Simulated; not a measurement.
# Ge4Ba4Pt4, a composed functional: a self-consistent calculation at fixed positions

Program: an electronic-structure code (development build), plane waves with its own PAW datasets. The cell is a slab in vacuum. It was generated, and needn't be a real material.

## Input

Lengths are in Å, energies in eV and positions fractional. Keys for the starting density, mixing and convergence are left out.

```yaml
crystal:
  lattice:
    - [6.663864, 0.0, 0.0]
    - [0.234929, -7.168991, 0.0]
    - [0.0, 0.0, 22.44924672]
  atoms:
    - { symbol: Ge, position: [0.829087, 0.826835, 0.37863186] }
    - { symbol: Ge, position: [0.643888, 0.284239, 0.47725552] }
    - { symbol: Ge, position: [0.323918, 0.07853, 0.61885262] }
    - { symbol: Ge, position: [0.139254, 0.612441, 0.54221042] }
    - { symbol: Ba, position: [0.095663, 0.089369, 0.46722215] }
    - { symbol: Ba, position: [0.327286, 0.629971, 0.38822602] }
    - { symbol: Ba, position: [0.668777, 0.830273, 0.53732475] }
    - { symbol: Ba, position: [0.787483, 0.305046, 0.62136814] }
    - { symbol: Pt, position: [0.461384, 0.343413, 0.54149857] }
    - { symbol: Pt, position: [0.063905, 0.850277, 0.60447012] }
    - { symbol: Pt, position: [0.899452, 0.519578, 0.45544813] }
    - { symbol: Pt, position: [0.647078, 0.064868, 0.4144911] }
kpoints:
  mp_grid: { grid: [3, 3, 1], shift: [0.0, 0.5, 0.0] }
magnetization:
  spin_polarized: false
scf:
  occupations: { method: fermi_dirac }
  lower_state_search: "off"
hamiltonian:
  pseudopotentials: { kind: paw }
  xc: { exchange: r2scan, correlation: pbe }
efield:
  axis: 3
  dipole_correction: true
basis:
  ecutwfc: 500
```

## Result

- Free energy: -91204.3626 eV per cell, -7600.3635 eV per atom (its zero depends on the PAW datasets)
- Energy extrapolated to zero smearing: -91204.2599 eV per cell
- Valence electrons: 168
- k-points at the start of the run: 5
- Spin: not polarised

Electrons near each atom are the smooth valence density's integral over a sphere (radii in Å: Ge 1.40, Ba 1.40, Pt 1.40). The spheres may overlap, only waves up to 11 Å⁻¹ are summed, and the values aren't ionic charges.

| Atom | Electrons |
|---|---|
| Ge 1 | 13.09 |
| Ge 2 | 14.81 |
| Ge 3 | 12.80 |
| Ge 4 | 13.08 |
| Ba 5 | 7.37 |
| Ba 6 | 7.32 |
| Ba 7 | 7.39 |
| Ba 8 | 7.38 |
| Pt 9 | 17.50 |
| Pt 10 | 17.07 |
| Pt 11 | 16.95 |
| Pt 12 | 17.38 |

Long-wave Fourier components of the smooth valence density, as its integral over the cell times exp(-iG·r), in electrons:

| h k l | d, Å | Re | Im |
|---|---|---|---|
| 0 0 1 | 22.449 | -145 | 3.65 |
| 0 0 2 | 11.225 | 87.3 | -4.59 |
| 0 0 3 | 7.483 | -23.4 | 2.11 |
| 0 1 0 | 7.169 | 6.98 | -2.61 |
| 0 1 1 | 6.829 | 5.97 | 8.13 |
| 0 1 -1 | 6.829 | -7.79 | 2.37 |
| 1 0 0 | 6.660 | 4.10 | 15.5 |
| 1 0 1 | 6.385 | 20.0 | -11.4 |
| 1 0 -1 | 6.385 | -24.5 | -17.0 |
| 0 1 2 | 6.042 | -20.6 | -14.5 |
| 0 1 -2 | 6.042 | -6.99 | -8.67 |
| 1 0 2 | 5.728 | -38.5 | 7.34 |
| 1 0 -2 | 5.728 | 34.1 | 14.5 |
| 0 0 4 | 5.612 | -20.3 | 2.11 |

This state isn't known to be the ground state.
